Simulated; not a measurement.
# Sr2B4, PBE: a self-consistent calculation at fixed positions

Program: an electronic-structure code (development build), plane waves with its own PAW datasets. The cell is a known structure type with other elements put in, then strained and with its atoms displaced. It was generated, and needn't be a real material.

## Input

Lengths are in Å, energies in eV and positions fractional. Keys for the starting density, mixing and convergence are left out.

```yaml
crystal:
  lattice:
    - [-0.055587, 3.80156, -0.028465]
    - [3.881276, -0.055587, -0.044478]
    - [1.982348, 1.917468, -6.413859]
  atoms:
    - { symbol: Sr, position: [0.84944, 0.123384, 0.726369] }
    - { symbol: Sr, position: [0.12019, 0.833258, 0.270793] }
    - { symbol: B, position: [0.582414, 0.273986, 0.426919] }
    - { symbol: B, position: [0.314506, 0.557758, 0.909623] }
    - { symbol: B, position: [0.343597, 0.727833, 0.599594] }
    - { symbol: B, position: [0.749306, 0.439372, 0.069139] }
kpoints:
  mp_grid: { grid: [5, 5, 3], shift: [0.0, 0.5, 0.5] }
magnetization:
  spin_polarized: false
scf:
  occupations: { method: fermi_dirac }
  lower_state_search: "off"
hamiltonian:
  pseudopotentials: { kind: paw }
  xc: pbe
basis:
  ecutwfc: 420
```

## Result

- Free energy: -7707.3840 eV per cell, -1284.5640 eV per atom (its zero depends on the PAW datasets)
- Energy extrapolated to zero smearing: -7707.3178 eV per cell
- Valence electrons: 32
- k-points at the start of the run: 38
- Spin: not polarised

Electrons near each atom are the smooth valence density's integral over a sphere (radii in Å: Sr 1.40, B 1.15). The spheres may overlap, only waves up to 11 Å⁻¹ are summed, and the values aren't ionic charges.

| Atom | Electrons |
|---|---|
| Sr 1 | 8.29 |
| Sr 2 | 8.21 |
| B 3 | 2.47 |
| B 4 | 2.47 |
| B 5 | 2.54 |
| B 6 | 2.38 |

Long-wave Fourier components of the smooth valence density, as its integral over the cell times exp(-iG·r), in electrons:

| h k l | d, Å | Re | Im |
|---|---|---|---|
| 0 0 1 | 6.376 | -2.20 | 0.67 |
| 0 1 1 | 3.735 | 3.08 | 1.05 |
| 0 1 0 | 3.688 | 3.20 | 0.96 |
| 1 0 1 | 3.657 | -5.10 | -0.62 |
| 1 0 0 | 3.627 | 4.36 | 0.27 |
| 0 0 2 | 3.188 | -6.62 | -0.22 |
| 0 1 2 | 2.898 | -7.07 | -1.74 |
| 1 0 2 | 2.854 | -4.37 | -0.74 |
| 0 1 -1 | 2.833 | -7.46 | -0.76 |
| 1 0 -1 | 2.812 | 4.76 | 1.09 |
| 1 -1 0 | 2.755 | -3.31 | -0.15 |
| 1 1 1 | 2.676 | -1.27 | -0.27 |
| 1 -1 -1 | 2.534 | 9.71 | 0.07 |
| 1 -1 1 | 2.524 | -7.93 | 0.43 |

This state isn't known to be the ground state.
